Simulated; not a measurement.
# NClH4, BLYP: a self-consistent calculation at fixed positions

Program: an electronic-structure code (development build), plane waves with its own PAW datasets. The cell is a known structure type with other elements put in, then strained and with its atoms displaced. It was generated, and needn't be a real material.

## Input

Lengths are in Å, energies in eV and positions fractional. Keys for the starting density, mixing and convergence are left out.

```yaml
crystal:
  lattice:
    - [3.880262, 0.029566, 0.034187]
    - [0.029566, 3.927626, 0.012093]
    - [0.034187, 0.012093, 4.029073]
  atoms:
    - { symbol: "N", position: [0.998697, 0.966185, 0.999539] }
    - { symbol: Cl, position: [0.518778, 0.491023, 0.501036] }
    - { symbol: H, position: [0.151232, 0.168571, 0.128394] }
    - { symbol: H, position: [0.137775, 0.8733, 0.839663] }
    - { symbol: H, position: [0.849489, 0.855798, 0.136768] }
    - { symbol: H, position: [0.841795, 0.164147, 0.833246] }
kpoints:
  mp_grid: { grid: [5, 5, 5], shift: [0.5, 0.5, 0.0] }
magnetization:
  spin_polarized: false
scf:
  occupations: { method: fermi_dirac }
  lower_state_search: "off"
hamiltonian:
  pseudopotentials: { kind: paw }
  xc: blyp
basis:
  ecutwfc: 420
```

## Result

- Free energy: -1535.3415 eV per cell, -255.8902 eV per atom (its zero depends on the PAW datasets)
- Energy extrapolated to zero smearing: -1535.3415 eV per cell
- Valence electrons: 16
- k-points at the start of the run: 63
- Spin: not polarised

Electrons near each atom are the smooth valence density's integral over a sphere (radii in Å: N 1.02, Cl 1.28, H 0.66). The spheres may overlap, only waves up to 11 Å⁻¹ are summed, and the values aren't ionic charges.

| Atom | Electrons |
|---|---|
| N 1 | 5.66 |
| Cl 2 | 6.20 |
| H 3 | 0.75 |
| H 4 | 1.18 |
| H 5 | 1.17 |
| H 6 | 0.69 |

Long-wave Fourier components of the smooth valence density, as its integral over the cell times exp(-iG·r), in electrons:

| h k l | d, Å | Re | Im |
|---|---|---|---|
| 0 0 1 | 4.029 | 0.72 | 0.21 |
| 0 1 0 | 3.927 | 0.65 | 0.43 |
| 1 0 0 | 3.880 | 0.79 | 0.65 |
| 0 1 1 | 2.820 | 7.23 | 0.92 |
| 1 0 1 | 2.819 | 7.22 | -0.29 |
| 0 1 -1 | 2.804 | 7.09 | 0.72 |
| 1 1 0 | 2.781 | 7.02 | 0.50 |
| 1 0 -1 | 2.771 | 7.11 | -0.42 |
| 1 -1 0 | 2.739 | 6.92 | -1.17 |
| 1 1 1 | 2.307 | 0.87 | 1.63 |
| 1 -1 1 | 2.274 | 1.11 | -0.92 |
| 1 1 -1 | 2.271 | 0.81 | -0.24 |
| 1 -1 -1 | 2.257 | 1.03 | 0.55 |
| 0 0 2 | 2.014 | 3.29 | -0.05 |

This state isn't known to be the ground state.
